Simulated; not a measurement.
# CsHgF3, Hartree-Fock: a self-consistent calculation at fixed positions

Program: an electronic-structure code (development build), plane waves with its own PAW datasets. The cell is a known structure type with other elements put in, then strained and with its atoms displaced. It was generated, and needn't be a real material.

## Input

Lengths are in Å, energies in eV and positions fractional. Keys for the starting density, mixing and convergence are left out.

```yaml
crystal:
  lattice:
    - [4.857617, 0.003611, 0.003151]
    - [0.003611, 4.824854, -0.011128]
    - [0.003151, -0.011128, 4.828715]
  atoms:
    - { symbol: Cs, position: [0.017618, 0.012972, 0.986506] }
    - { symbol: Hg, position: [0.515421, 0.490213, 0.494757] }
    - { symbol: F, position: [0.00298, 0.493595, 0.509699] }
    - { symbol: F, position: [0.506914, 0.002145, 0.496578] }
    - { symbol: F, position: [0.513218, 0.499938, 0.991538] }
kpoints:
  mp_grid: { grid: [2, 2, 2], shift: [0, 0, 0] }
magnetization:
  spin_polarized: false
scf:
  occupations: { method: fermi_dirac }
hamiltonian:
  pseudopotentials: { kind: paw }
  xc: hf
basis:
  ecutwfc: 420
```

## Result

The hybrid ran on the mesh above. Its free energy and density were then corrected to a 4×4×4 mesh, by adding the change that a PBE run showed between the two meshes.

- Free energy: -21688.8186 eV per cell, -4337.7637 eV per atom (its zero depends on the PAW datasets)
- Valence electrons: 50
- k-points at the start of the run: 8
- Spin: not polarised

Electrons near each atom are the smooth valence density's integral over a sphere (radii in Å: Cs 1.40, Hg 1.40, F 0.96). The spheres may overlap, only waves up to 11 Å⁻¹ are summed, and the values aren't ionic charges.

| Atom | Electrons |
|---|---|
| Cs 1 | 6.65 |
| Hg 2 | 18.06 |
| F 3 | 6.78 |
| F 4 | 6.78 |
| F 5 | 6.78 |

Long-wave Fourier components of the smooth valence density, as the integral over the cell of the density times exp(-iG·r), in electrons:

| h k l | d, Å | Re | Im |
|---|---|---|---|
| 1 0 0 | 4.858 | -17.0 | 1.65 |
| 0 0 1 | 4.829 | -17.1 | 0.56 |
| 0 1 0 | 4.825 | -17.1 | -1.80 |
| 1 0 1 | 3.427 | 11.4 | -0.44 |
| 1 1 0 | 3.426 | 11.3 | -1.49 |
| 1 0 -1 | 3.422 | 11.3 | -2.33 |
| 0 1 -1 | 3.421 | 11.3 | 0.91 |
| 1 -1 0 | 3.421 | 11.2 | -2.23 |
| 0 1 1 | 3.405 | 11.3 | 0.81 |
| 1 1 -1 | 2.797 | 6.79 | -0.59 |
| 1 -1 1 | 2.797 | 6.99 | 0.76 |
| 1 1 1 | 2.791 | 6.91 | -0.81 |
| 1 -1 -1 | 2.786 | 7.06 | 0.96 |
| 2 0 0 | 2.429 | 26.3 | -3.76 |

This state isn't known to be the ground state.
